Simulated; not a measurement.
# Cu2Rh4S8, BLYP: a self-consistent calculation at fixed positions

Program: an electronic-structure code (development build), plane waves with its own PAW datasets. The cell is a known structure type with other elements put in, at an estimated volume. It was generated, and needn't be a real material.

## Input

Lengths are in Å, energies in eV and positions fractional. Keys for the starting density, mixing and convergence are left out.

```yaml
crystal:
  lattice:
    - [0.0, 4.856614, 4.856614]
    - [4.856614, 0.0, 4.856614]
    - [4.856614, 4.856614, 0.0]
  atoms:
    - { symbol: Cu, position: [0.125, 0.125, 0.125] }
    - { symbol: Cu, position: [0.875, 0.875, 0.875] }
    - { symbol: Rh, position: [0.5, 0.5, 0.5] }
    - { symbol: Rh, position: [0.0, 0.5, 0.5] }
    - { symbol: Rh, position: [0.5, 0.5, 0.0] }
    - { symbol: Rh, position: [0.5, 0.0, 0.5] }
    - { symbol: S, position: [0.263, 0.263, 0.263] }
    - { symbol: S, position: [0.289, 0.737, 0.737] }
    - { symbol: S, position: [0.263, 0.263, 0.711] }
    - { symbol: S, position: [0.737, 0.289, 0.737] }
    - { symbol: S, position: [0.711, 0.263, 0.263] }
    - { symbol: S, position: [0.737, 0.737, 0.737] }
    - { symbol: S, position: [0.263, 0.711, 0.263] }
    - { symbol: S, position: [0.737, 0.737, 0.289] }
kpoints:
  mp_grid: { grid: [3, 3, 3], shift: [0.0, 0.0, 0.0] }
magnetization:
  spin_polarized: false
scf:
  occupations: { method: fermi_dirac }
  lower_state_search: "off"
hamiltonian:
  pseudopotentials: { kind: paw }
  xc: blyp
basis:
  ecutwfc: 420
```

## Result

- Free energy: -46194.5526 eV per cell, -3299.6109 eV per atom (its zero depends on the PAW datasets)
- Energy extrapolated to zero smearing: -46194.4361 eV per cell
- Valence electrons: 154
- k-points at the start of the run: 4
- Spin: not polarised

Electrons near each atom are the smooth valence density's integral over a sphere (radii in Å: Cu 1.40, Rh 1.40, S 1.32). The spheres may overlap, only waves up to 11 Å⁻¹ are summed, and the values aren't ionic charges.

| Atom | Electrons |
|---|---|
| Cu 1 | 18.65 |
| Cu 2 | 18.65 |
| Rh 3 | 16.82 |
| Rh 4 | 16.82 |
| Rh 5 | 16.82 |
| Rh 6 | 16.82 |
| S 7 | 5.62 |
| S 8 | 5.62 |
| S 9 | 5.62 |
| S 10 | 5.62 |
| S 11 | 5.62 |
| S 12 | 5.62 |
| S 13 | 5.62 |
| S 14 | 5.62 |

Long-wave Fourier components of the smooth valence density, as its integral over the cell times exp(-iG·r), in electrons:

| h k l | d, Å | Re | Im |
|---|---|---|---|
| 0 0 1 | 5.608 | -9.31 | 0.00 |
| 0 1 0 | 5.608 | -9.31 | 0.00 |
| 1 0 0 | 5.608 | -9.31 | 0.00 |
| 1 1 1 | 5.608 | 9.31 | 0.00 |
| 0 1 -1 | 3.434 | 31.4 | 0.00 |
| 1 0 -1 | 3.434 | 31.4 | 0.00 |
| 1 1 2 | 3.434 | -31.4 | 0.00 |
| 1 -1 0 | 3.434 | 31.4 | 0.00 |
| 1 2 1 | 3.434 | -31.4 | 0.00 |
| 2 1 1 | 3.434 | -31.4 | 0.00 |
| 0 1 2 | 2.929 | -40.5 | 0.00 |
| 0 2 1 | 2.929 | -40.5 | 0.00 |
| 1 0 2 | 2.929 | -40.5 | 0.00 |
| 1 1 -1 | 2.929 | 40.5 | 0.00 |

This state isn't known to be the ground state.
